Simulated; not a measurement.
# F12Cu2Sn2, r2SCAN: a self-consistent calculation at fixed positions

Program: an electronic-structure code (development build), plane waves with its own PAW datasets. The cell is a slab in vacuum. It was generated, and needn't be a real material.

## Input

Lengths are in Å, energies in eV and positions fractional. Keys for the starting density, mixing and convergence are left out.

```yaml
crystal:
  lattice:
    - [7.642644, 0.0, 0.0]
    - [-0.496269, 5.603344, 0.0]
    - [0.0, 0.0, 21.67003612]
  atoms:
    - { symbol: F, position: [0.67227, 0.31484, 0.43840587] }
    - { symbol: F, position: [0.167127, 0.815405, 0.56145826] }
    - { symbol: F, position: [0.267559, 0.910665, 0.43857615] }
    - { symbol: F, position: [0.767328, 0.42202, 0.55986407] }
    - { symbol: F, position: [0.963861, 0.613378, 0.41658556] }
    - { symbol: F, position: [0.463107, 0.114383, 0.53722856] }
    - { symbol: F, position: [0.934879, 0.067862, 0.46319743] }
    - { symbol: F, position: [0.436937, 0.582336, 0.58595969] }
    - { symbol: F, position: [0.327185, 0.483562, 0.46420722] }
    - { symbol: F, position: [0.82582, 0.9834, 0.58314508] }
    - { symbol: F, position: [0.635689, 0.78005, 0.4848] }
    - { symbol: F, position: [0.134304, 0.279234, 0.60775331] }
    - { symbol: Cu, position: [0.547483, 0.94521, 0.39320665] }
    - { symbol: Cu, position: [0.048082, 0.450054, 0.51259008] }
    - { symbol: Sn, position: [0.049223, 0.942521, 0.39224669] }
    - { symbol: Sn, position: [0.559886, 0.445691, 0.51300717] }
kpoints:
  mp_grid: { grid: [3, 3, 1], shift: [0.0, 0.0, 0.0] }
magnetization:
  spin_polarized: false
scf:
  occupations: { method: fermi_dirac, width: 0.0373 }
  lower_state_search: "off"
hamiltonian:
  pseudopotentials: { kind: paw }
  xc: r2scan
efield:
  axis: 3
  dipole_correction: true
basis:
  ecutwfc: 500
```

## Result

- Free energy: -35040.4750 eV per cell, -2190.0297 eV per atom (its zero depends on the PAW datasets)
- Energy extrapolated to zero smearing: -35040.3700 eV per cell
- Valence electrons: 150
- k-points at the start of the run: 5
- Spin: not polarised

Electrons near each atom are the smooth valence density's integral over a sphere (radii in Å: F 0.96, Cu 1.40, Sn 1.40). The spheres may overlap, only waves up to 11 Å⁻¹ are summed, and the values aren't ionic charges.

| Atom | Electrons |
|---|---|
| F 1 | 6.71 |
| F 2 | 6.37 |
| F 3 | 6.69 |
| F 4 | 6.72 |
| F 5 | 6.71 |
| F 6 | 6.63 |
| F 7 | 6.71 |
| F 8 | 6.58 |
| F 9 | 6.69 |
| F 10 | 6.32 |
| F 11 | 6.69 |
| F 12 | 6.36 |
| Cu 13 | 17.69 |
| Cu 14 | 17.51 |
| Sn 15 | 12.53 |
| Sn 16 | 12.70 |

Long-wave Fourier components of the smooth valence density, as its integral over the cell times exp(-iG·r), in electrons:

| h k l | d, Å | Re | Im |
|---|---|---|---|
| 0 0 1 | 21.670 | -135 | -11.8 |
| 0 0 2 | 10.835 | 95.0 | 17.2 |
| 1 0 0 | 7.613 | 0.42 | 0.92 |
| 0 0 3 | 7.223 | -45.8 | -13.6 |
| 1 0 1 | 7.183 | 2.70 | 1.37 |
| 1 0 -1 | 7.183 | -2.97 | -3.77 |
| 1 0 2 | 6.229 | -4.59 | -2.17 |
| 1 0 -2 | 6.229 | 3.80 | 5.68 |
| 0 1 0 | 5.603 | 0.04 | 1.66 |
| 0 1 1 | 5.425 | 14.6 | -17.7 |
| 0 1 -1 | 5.425 | -4.69 | 17.7 |
| 0 0 4 | 5.418 | 3.96 | 3.23 |
| 1 0 3 | 5.240 | 3.88 | 1.30 |
| 1 0 -3 | 5.240 | -2.82 | -5.23 |

This state isn't known to be the ground state.
